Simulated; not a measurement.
# NH2, a composed functional: a self-consistent calculation at fixed positions

Program: an electronic-structure code (development build), plane waves with its own PAW datasets. The system is an isolated atom, molecule or cluster in a periodic box.

## Input

Lengths are in Å, energies in eV and positions fractional. Keys for the starting density, mixing and convergence are left out.

```yaml
crystal:
  lattice:
    - [9.231655, 0.0, 0.0]
    - [0.0, 10.419467, 0.0]
    - [0.0, 0.0, 10.298492]
  atoms:
    - { symbol: "N", position: [0.50223971, 0.547690405, 0.467654204], spin: 1.0 }
    - { symbol: H, position: [0.482516649, 0.543926245, 0.562866421] }
    - { symbol: H, position: [0.517483351, 0.452309595, 0.437133579] }
kpoints:
  mp_grid: { grid: [1, 1, 1], shift: [0.0, 0.0, 0.0] }
magnetization:
  spin_polarized: true
scf:
  occupations: { method: fermi_dirac, width: 0.0921 }
hamiltonian:
  pseudopotentials: { kind: paw }
  xc:
    exchange: { pbe: { weight: 1.0, kappa: 0.923, mu: 0.1064 } }
    correlation: pbesol
basis:
  ecutwfc: 420
```

## Result

- Free energy: -406.7421 eV per cell, -135.5807 eV per atom (its zero depends on the PAW datasets)
- Energy extrapolated to zero smearing: -406.7421 eV per cell
- Valence electrons: 7
- k-points at the start of the run: 1
- Spin: collinear
- Total spin moment of the cell: about 1.0 μB

Electrons near each atom are the smooth valence density's integral over a sphere (radii in Å: N 1.02, H 0.66). The spheres may overlap, only waves up to 11 Å⁻¹ are summed, and the values aren't ionic charges. The spin moments are the program's own, from other spheres that don't overlap.

| Atom | Electrons | Spin moment, μB |
|---|---|---|
| N 1 | 4.94 | 0.23 |
| H 2 | 1.00 | 0.00 |
| H 3 | 0.90 | -0.01 |

Long-wave Fourier components of the smooth valence density, as its integral over the cell times exp(-iG·r), in electrons:

| h k l | d, Å | Re | Im |
|---|---|---|---|
| 0 1 0 | 10.419 | -6.41 | 1.55 |
| 0 0 1 | 10.299 | -6.49 | -1.08 |
| 1 0 0 | 9.232 | -6.65 | 0.08 |
| 0 1 1 | 7.324 | 6.14 | -0.47 |
| 0 1 -1 | 7.324 | 5.76 | -2.43 |
| 1 1 0 | 6.910 | 6.11 | -1.54 |
| 1 -1 0 | 6.910 | 6.08 | 1.41 |
| 1 0 1 | 6.874 | 6.25 | 0.95 |
| 1 0 -1 | 6.874 | 6.10 | -1.10 |
| 1 1 1 | 5.738 | -5.93 | 0.52 |
| 1 1 -1 | 5.738 | -5.44 | 2.37 |
| 1 -1 1 | 5.738 | -5.54 | -2.25 |
| 1 -1 -1 | 5.738 | -5.76 | -0.38 |
| 0 2 0 | 5.210 | 4.90 | -2.60 |

This state isn't known to be the ground state.
